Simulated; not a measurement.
# P2Br4, r2SCAN: a self-consistent calculation at fixed positions

Program: an electronic-structure code (development build), plane waves with its own PAW datasets. The cell is a known structure type with other elements put in, then strained and with its atoms displaced. It was generated, and needn't be a real material.

## Input

Lengths are in Å, energies in eV and positions fractional. Keys for the starting density, mixing and convergence are left out.

```yaml
crystal:
  lattice:
    - [4.12408, -0.000334, -0.005389]
    - [0.930525, 6.455474, 0.001278]
    - [1.880466, 0.833784, 6.474216]
  atoms:
    - { symbol: P, position: [0.594383, 0.135113, 0.970353] }
    - { symbol: P, position: [0.396825, 0.860969, 0.029306] }
    - { symbol: Br, position: [0.443562, 0.22273, 0.655168] }
    - { symbol: Br, position: [0.537834, 0.776905, 0.338404] }
    - { symbol: Br, position: [0.205211, 0.305516, 0.203139] }
    - { symbol: Br, position: [0.821055, 0.704365, 0.802668] }
kpoints:
  mp_grid: { grid: [5, 3, 3], shift: [0.5, 0.0, 0.5] }
magnetization:
  spin_polarized: false
scf:
  occupations: { method: fermi_dirac, width: 0.1427 }
  lower_state_search: "off"
hamiltonian:
  pseudopotentials: { kind: paw }
  xc: r2scan
basis:
  ecutwfc: 500
```

## Result

- Free energy: -12691.2686 eV per cell, -2115.2114 eV per atom (its zero depends on the PAW datasets)
- Energy extrapolated to zero smearing: -12691.2679 eV per cell
- Valence electrons: 38
- k-points at the start of the run: 23
- Spin: not polarised

Electrons near each atom are the smooth valence density's integral over a sphere (radii in Å: P 1.39, Br 1.40). The spheres may overlap, only waves up to 11 Å⁻¹ are summed, and the values aren't ionic charges.

| Atom | Electrons |
|---|---|
| P 1 | 4.81 |
| P 2 | 4.86 |
| Br 3 | 6.05 |
| Br 4 | 6.08 |
| Br 5 | 6.12 |
| Br 6 | 6.12 |

Long-wave Fourier components of the smooth valence density, as its integral over the cell times exp(-iG·r), in electrons:

| h k l | d, Å | Re | Im |
|---|---|---|---|
| 0 0 1 | 6.476 | 4.94 | -0.17 |
| 0 1 0 | 6.402 | 3.45 | 0.16 |
| 0 1 1 | 4.876 | 2.44 | 0.73 |
| 0 1 -1 | 4.287 | 1.73 | 0.10 |
| 1 0 0 | 3.943 | -9.10 | -0.79 |
| 1 0 1 | 3.837 | -4.53 | 0.98 |
| 1 1 1 | 3.582 | -7.48 | -0.02 |
| 1 1 0 | 3.524 | -10.6 | 0.60 |
| 0 0 2 | 3.238 | -4.20 | 0.08 |
| 1 -1 0 | 3.212 | 2.03 | -0.28 |
| 0 2 0 | 3.201 | -11.5 | 0.29 |
| 1 -1 1 | 3.062 | 6.08 | -0.01 |
| 0 1 2 | 3.051 | -4.36 | -0.04 |
| 1 0 -1 | 3.037 | 5.15 | -0.41 |

This state isn't known to be the ground state.
